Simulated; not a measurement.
# Si2Cu2Pr2, r2SCAN +U: a self-consistent calculation at fixed positions

Program: an electronic-structure code (development build), plane waves with its own PAW datasets. The cell is strained, with displaced atoms. It was generated, and needn't be a real material.

## Input

Lengths are in Å, energies in eV and positions fractional. Keys for the starting density, mixing and convergence are left out.

```yaml
crystal:
  lattice:
    - [4.235075, -2.8e-05, -0.001283]
    - [-2.117561, 3.665506, -0.000683]
    - [-0.002403, -0.002866, 7.934828]
  atoms:
    - { symbol: Si, position: [0.332653, 0.668923, 0.746387] }
    - { symbol: Si, position: [0.627134, 0.319672, 0.246617] }
    - { symbol: Cu, position: [0.331854, 0.636998, 0.242264] }
    - { symbol: Cu, position: [0.65255, 0.318336, 0.750978] }
    - { symbol: Pr, position: [0.021654, 0.008196, 0.99085] }
    - { symbol: Pr, position: [0.999694, 0.993967, 0.500595] }
kpoints:
  mp_grid: { grid: [5, 5, 3], shift: [0.0, 0.0, 0.5] }
magnetization:
  spin_polarized: true
scf:
  occupations: { method: fermi_dirac, width: 0.1375 }
hamiltonian:
  pseudopotentials: { kind: paw }
  xc: r2scan
  hubbard:
    projectors: all-electron-ortho-atomic
    sites:
      - { species: Cu, l: d, u_eff: 4.7 }
      - { species: Pr, l: f, u_eff: 4.24 }
basis:
  ecutwfc: 500
```

## Result

- Free energy: -28439.8685 eV per cell, -4739.9781 eV per atom (its zero depends on the PAW datasets)
- Energy extrapolated to zero smearing: -28439.8090 eV per cell
- Valence electrons: 72
- k-points at the start of the run: 38
- Spin: collinear
- Total spin moment of the cell: about 4.2 μB

Electrons near each atom are the smooth valence density's integral over a sphere (radii in Å: Si 1.40, Cu 1.40, Pr 1.40). The spheres may overlap, only waves up to 11 Å⁻¹ are summed, and the values aren't ionic charges. The spin moments are the program's own, from other spheres that don't overlap.

| Atom | Electrons | Spin moment, μB |
|---|---|---|
| Si 1 | 3.48 | -0.03 |
| Si 2 | 3.47 | -0.02 |
| Cu 3 | 18.76 | 0.00 |
| Cu 4 | 18.76 | 0.00 |
| Pr 5 | 10.38 | 2.02 |
| Pr 6 | 10.37 | 2.02 |

Long-wave Fourier components of the smooth valence density, as the integral over the cell of the density times exp(-iG·r), in electrons:

| h k l | d, Å | Re | Im |
|---|---|---|---|
| 0 0 1 | 7.935 | 0.98 | 0.70 |
| 0 0 2 | 3.967 | -21.1 | -0.73 |
| 1 -1 0 | 3.667 | -0.74 | 0.22 |
| 1 0 0 | 3.667 | -4.91 | -2.09 |
| 0 1 0 | 3.666 | -4.37 | -2.55 |
| 1 0 -1 | 3.330 | 22.9 | -0.81 |
| 1 -1 -1 | 3.329 | -25.3 | 2.66 |
| 1 -1 1 | 3.329 | 24.6 | -2.16 |
| 0 1 -1 | 3.329 | -23.4 | -4.04 |
| 1 0 1 | 3.328 | -23.9 | -1.98 |
| 0 1 1 | 3.327 | 22.3 | 3.74 |
| 1 0 -2 | 2.694 | 26.2 | -0.93 |
| 0 1 -2 | 2.693 | 23.6 | 0.79 |
| 1 -1 -2 | 2.693 | 20.2 | -2.40 |

This state isn't known to be the ground state. An open f shell has many self-consistent states, and a run often ends in a higher one.
